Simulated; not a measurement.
# Sr2Cu6P5, r2SCAN: a self-consistent calculation at fixed positions

Program: an electronic-structure code (development build), plane waves with its own PAW datasets. The cell is a slab in vacuum. It was generated, and needn't be a real material.

## Input

Lengths are in Å, energies in eV and positions fractional. Keys for the starting density, mixing and convergence are left out.

```yaml
crystal:
  lattice:
    - [13.126363, 0.0, 0.0]
    - [0.690743, -4.144754, 0.0]
    - [0.0, 0.0, 20.93083446]
  atoms:
    - { symbol: Sr, position: [0.364553, 0.329883, 0.54880249] }
    - { symbol: Sr, position: [0.704657, 0.646081, 0.43300168] }
    - { symbol: Cu, position: [0.938811, 0.540973, 0.49814862] }
    - { symbol: Cu, position: [0.906013, 0.065512, 0.40966063] }
    - { symbol: Cu, position: [0.171793, 0.409474, 0.48876754] }
    - { symbol: Cu, position: [0.167408, 0.919936, 0.59390057] }
    - { symbol: Cu, position: [0.515879, 0.190132, 0.44833876] }
    - { symbol: Cu, position: [0.575588, 0.692296, 0.56228437] }
    - { symbol: P, position: [0.012051, 0.515536, 0.40609943] }
    - { symbol: P, position: [0.820054, 0.095739, 0.52117766] }
    - { symbol: P, position: [0.222264, 0.862501, 0.47880274] }
    - { symbol: P, position: [0.654864, 0.169764, 0.53923845] }
    - { symbol: P, position: [0.42935, 0.75806, 0.46760459] }
kpoints:
  mp_grid: { grid: [2, 4, 1], shift: [0.0, 0.0, 0.0] }
magnetization:
  spin_polarized: false
scf:
  occupations: { method: methfessel_paxton, width: 0.0138 }
  lower_state_search: "off"
hamiltonian:
  pseudopotentials: { kind: paw }
  xc: r2scan
efield:
  axis: 3
  dipole_correction: true
  amplitude: -0.276
basis:
  ecutwfc: 500
```

## Result

- Free energy: -50689.2705 eV per cell, -3899.1747 eV per atom (its zero depends on the PAW datasets)
- Energy extrapolated to zero smearing: -50689.2705 eV per cell
- Valence electrons: 159
- k-points at the start of the run: 6
- Spin: not polarised

Electrons near each atom are the smooth valence density's integral over a sphere (radii in Å: Sr 1.40, Cu 1.40, P 1.39). The spheres may overlap, only waves up to 11 Å⁻¹ are summed, and the values aren't ionic charges.

| Atom | Electrons |
|---|---|
| Sr 1 | 8.11 |
| Sr 2 | 8.02 |
| Cu 3 | 18.47 |
| Cu 4 | 18.30 |
| Cu 5 | 18.71 |
| Cu 6 | 18.10 |
| Cu 7 | 18.48 |
| Cu 8 | 18.40 |
| P 9 | 4.38 |
| P 10 | 4.51 |
| P 11 | 4.54 |
| P 12 | 4.65 |
| P 13 | 4.47 |

Long-wave Fourier components of the smooth valence density, as its integral over the cell times exp(-iG·r), in electrons:

| h k l | d, Å | Re | Im |
|---|---|---|---|
| 0 0 1 | 20.931 | -146 | -3.48 |
| 1 0 0 | 12.948 | 7.63 | -1.89 |
| 1 0 1 | 11.011 | 7.85 | -5.56 |
| 1 0 -1 | 11.011 | -19.2 | 9.36 |
| 0 0 2 | 10.465 | 112 | 6.22 |
| 1 0 2 | 8.139 | -20.4 | 10.2 |
| 1 0 -2 | 8.139 | 22.9 | -14.5 |
| 0 0 3 | 6.977 | -67.7 | -7.84 |
| 2 0 0 | 6.474 | 19.4 | -15.0 |
| 2 0 1 | 6.185 | -0.76 | 3.16 |
| 2 0 -1 | 6.185 | -35.6 | 23.9 |
| 1 0 3 | 6.142 | 23.6 | -10.1 |
| 1 0 -3 | 6.142 | -18.9 | 16.3 |
| 2 0 2 | 5.506 | -13.9 | 7.53 |

This state isn't known to be the ground state.
